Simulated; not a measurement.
# PtF6Co, r2SCAN +U: a self-consistent calculation at fixed positions

Program: an electronic-structure code (development build), plane waves with its own PAW datasets. The cell is a crystal's, with a point defect. It was generated, and needn't be a real material.

## Input

Lengths are in Å, energies in eV and positions fractional. Keys for the starting density, mixing and convergence are left out.

```yaml
crystal:
  lattice:
    - [5.014831, 0.005943, -0.189921]
    - [-2.502269, 4.48918, 0.11999]
    - [-0.178285, -2.968156, 4.630602]
  atoms:
    - { symbol: Pt, position: [0.017424, 0.033248, 0.017102] }
    - { symbol: F, position: [0.509468, 0.995645, 0.504417] }
    - { symbol: F, position: [0.227107, 0.872318, 0.746436] }
    - { symbol: F, position: [0.877582, 0.122992, 0.763768] }
    - { symbol: F, position: [0.66092, 0.509499, 0.754322] }
    - { symbol: Co, position: [0.760276, 0.131218, 0.254327] }
    - { symbol: F, position: [0.124532, 0.869654, 0.234572] }
    - { symbol: F, position: [0.374395, 0.480153, 0.238731] }
kpoints:
  mp_grid: { grid: [5, 5, 4], shift: [0.0, 0.0, 0.0] }
magnetization:
  spin_polarized: false
scf:
  occupations: { method: fermi_dirac }
  lower_state_search: "off"
hamiltonian:
  pseudopotentials: { kind: paw }
  xc: r2scan
  hubbard:
    projectors: all-electron-ortho-atomic
    sites: [{ species: Co, l: d, u_eff: 3.89 }]
basis:
  ecutwfc: 500
```

## Result

- Free energy: -22509.8871 eV per cell, -2813.7359 eV per atom (its zero depends on the PAW datasets)
- Energy extrapolated to zero smearing: -22509.8057 eV per cell
- Valence electrons: 77
- k-points at the start of the run: 51
- Spin: not polarised

Electrons near each atom are the smooth valence density's integral over a sphere (radii in Å: Pt 1.40, F 0.96, Co 1.39). The spheres may overlap, only waves up to 11 Å⁻¹ are summed, and the values aren't ionic charges.

| Atom | Electrons |
|---|---|
| Pt 1 | 18.23 |
| F 2 | 6.58 |
| F 3 | 6.66 |
| F 4 | 6.74 |
| F 5 | 6.65 |
| Co 6 | 16.73 |
| F 7 | 6.70 |
| F 8 | 6.78 |

Eigenvalues of the Hubbard occupation matrices (for one spin):

- Co 6 3d: 0.25 0.58 0.98 0.99 1.00

Long-wave Fourier components of the smooth valence density, as the integral over the cell of the density times exp(-iG·r), in electrons:

| h k l | d, Å | Re | Im |
|---|---|---|---|
| 0 0 1 | 4.637 | 8.88 | -9.41 |
| 0 1 -1 | 4.260 | 14.2 | 3.76 |
| 1 -1 0 | 4.253 | 2.25 | 6.05 |
| 1 0 0 | 4.105 | 9.96 | 7.68 |
| 1 0 -1 | 3.810 | 17.0 | -1.47 |
| 0 1 0 | 3.793 | 28.1 | -8.31 |
| 1 -1 1 | 3.585 | 29.8 | 3.91 |
| 1 -1 -1 | 2.820 | 5.36 | -2.47 |
| 0 1 -2 | 2.735 | 4.40 | 5.15 |
| 1 0 1 | 2.646 | 16.4 | -1.97 |
| 1 1 -1 | 2.573 | -3.97 | 3.83 |
| 1 -2 1 | 2.566 | 0.42 | 9.25 |
| 2 -1 0 | 2.502 | -4.91 | -5.47 |
| 1 0 -2 | 2.415 | 4.02 | -6.22 |

This state isn't known to be the ground state. Spin polarisation was switched off, and a magnetic state may lie much lower.
